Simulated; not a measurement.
# AuF5Cu, a composed functional: a self-consistent calculation at fixed positions

Program: an electronic-structure code (development build), plane waves with its own PAW datasets. The cell is strained, with displaced atoms. It was generated, and needn't be a real material.

## Input

Lengths are in Å, energies in eV and positions fractional. Keys for the starting density, mixing and convergence are left out.

```yaml
crystal:
  lattice:
    - [5.661083, -0.004419, -0.016472]
    - [0.028902, 5.081852, 0.028226]
    - [-0.58746, -1.120069, 3.546119]
  atoms:
    - { symbol: Au, position: [0.002164, 0.986002, 0.987426] }
    - { symbol: F, position: [0.125376, 0.278248, 0.781711] }
    - { symbol: F, position: [0.861408, 0.722439, 0.200283] }
    - { symbol: F, position: [0.499371, 0.497705, 0.492829] }
    - { symbol: F, position: [0.693147, 0.126, 0.882009] }
    - { symbol: F, position: [0.333127, 0.851383, 0.118826] }
    - { symbol: Cu, position: [0.499798, 0.485347, 0.989777] }
kpoints:
  mp_grid: { grid: [3, 4, 5], shift: [0.0, 0.0, 0.0] }
magnetization:
  spin_polarized: false
scf:
  occupations: { method: fermi_dirac }
  lower_state_search: "off"
hamiltonian:
  pseudopotentials: { kind: paw }
  xc: { exchange: slater, correlation: lyp }
basis:
  ecutwfc: 420
```

## Result

- Free energy: -23202.9243 eV per cell, -3314.7035 eV per atom (its zero depends on the PAW datasets)
- Energy extrapolated to zero smearing: -23202.8759 eV per cell
- Valence electrons: 73
- k-points at the start of the run: 31
- Spin: not polarised

Electrons near each atom are the smooth valence density's integral over a sphere (radii in Å: Au 1.40, F 0.96, Cu 1.40). The spheres may overlap, only waves up to 11 Å⁻¹ are summed, and the values aren't ionic charges.

| Atom | Electrons |
|---|---|
| Au 1 | 17.96 |
| F 2 | 6.57 |
| F 3 | 6.59 |
| F 4 | 6.64 |
| F 5 | 6.64 |
| F 6 | 6.60 |
| Cu 7 | 18.65 |

Long-wave Fourier components of the smooth valence density, as its integral over the cell times exp(-iG·r), in electrons:

| h k l | d, Å | Re | Im |
|---|---|---|---|
| 1 0 0 | 5.584 | -4.41 | 0.55 |
| 0 1 0 | 4.854 | -1.77 | 0.31 |
| 1 -1 0 | 3.746 | 30.7 | -0.75 |
| 1 1 0 | 3.586 | 29.1 | 2.05 |
| 0 0 1 | 3.551 | 33.7 | 1.88 |
| 0 1 -1 | 3.382 | -8.45 | 0.17 |
| 1 0 -1 | 3.248 | 0.28 | -0.61 |
| 1 1 -1 | 3.069 | 22.7 | 0.56 |
| 1 0 1 | 2.795 | 1.58 | 1.75 |
| 2 0 0 | 2.792 | 22.5 | 0.79 |
| 1 -1 1 | 2.744 | 4.06 | 0.01 |
| 0 1 1 | 2.531 | 19.5 | 0.95 |
| 2 -1 0 | 2.468 | 2.74 | 0.49 |
| 1 -1 -1 | 2.437 | 20.8 | -2.75 |

This state isn't known to be the ground state.
